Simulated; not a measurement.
# PtF6Cd, a composed functional: a self-consistent calculation at fixed positions

Program: an electronic-structure code (development build), plane waves with its own PAW datasets. The cell is a known structure type with other elements put in, at an estimated volume. It was generated, and needn't be a real material.

## Input

Lengths are in Å, energies in eV and positions fractional. Keys for the starting density, mixing and convergence are left out.

```yaml
crystal:
  lattice:
    - [2.604828, 4.511688, 0.0]
    - [-2.604828, 4.511688, 0.0]
    - [0.0, -3.007792, 4.81911]
  atoms:
    - { symbol: Pt, position: [0.0, 0.0, 0.0] }
    - { symbol: F, position: [0.234, 0.644, 0.745] }
    - { symbol: F, position: [0.867, 0.234, 0.745] }
    - { symbol: F, position: [0.644, 0.867, 0.745] }
    - { symbol: F, position: [0.766, 0.356, 0.255] }
    - { symbol: F, position: [0.133, 0.766, 0.255] }
    - { symbol: F, position: [0.356, 0.133, 0.255] }
    - { symbol: Cd, position: [0.5, 0.5, 0.5] }
kpoints:
  mp_grid: { grid: [3, 3, 2], shift: [0, 0, 0] }
magnetization:
  spin_polarized: false
scf:
  occupations: { method: fermi_dirac }
hamiltonian:
  pseudopotentials: { kind: paw }
  xc:
    exchange: hjs_pbesol
    correlation: pbesol
    exx: { coeff: 0.308, omega: 0.165 }
total_charge: 1
basis:
  ecutwfc: 420
```

## Result

The hybrid ran on the mesh above. Its free energy and density were then corrected to a 4×4×4 mesh, by adding the change that a PBEsol run showed between the two meshes.

- Free energy: -25460.1563 eV per cell, -3182.5195 eV per atom (its zero depends on the PAW datasets)
- Valence electrons: 79
- k-points at the start of the run: 10
- Spin: not polarised

Electrons near each atom are the smooth valence density's integral over a sphere (radii in Å: Pt 1.40, F 0.96, Cd 1.40). The spheres may overlap, only waves up to 11 Å⁻¹ are summed, and the values aren't ionic charges.

| Atom | Electrons |
|---|---|
| Pt 1 | 16.97 |
| F 2 | 6.70 |
| F 3 | 6.69 |
| F 4 | 6.70 |
| F 5 | 6.70 |
| F 6 | 6.69 |
| F 7 | 6.70 |
| Cd 8 | 19.05 |

Long-wave Fourier components of the smooth valence density, as its integral over the cell times exp(-iG·r), in electrons:

| h k l | d, Å | Re | Im |
|---|---|---|---|
| 0 0 1 | 4.819 | -3.79 | 0.00 |
| 0 1 0 | 4.307 | -0.79 | 0.00 |
| 1 0 0 | 4.307 | -0.80 | 0.00 |
| 1 1 -1 | 4.307 | -0.75 | 0.00 |
| 0 1 -1 | 3.827 | 34.0 | 0.00 |
| 1 0 -1 | 3.827 | 33.9 | 0.00 |
| 1 1 0 | 3.827 | 33.9 | 0.00 |
| 0 1 1 | 2.821 | 17.0 | 0.00 |
| 1 0 1 | 2.821 | 17.1 | 0.00 |
| 1 1 -2 | 2.821 | 17.1 | 0.00 |
| 1 -1 0 | 2.605 | 7.87 | 0.00 |
| 1 2 -1 | 2.605 | 7.88 | 0.00 |
| 2 1 -1 | 2.605 | 7.88 | 0.00 |
| 0 1 -2 | 2.434 | -4.83 | 0.00 |

This state isn't known to be the ground state.
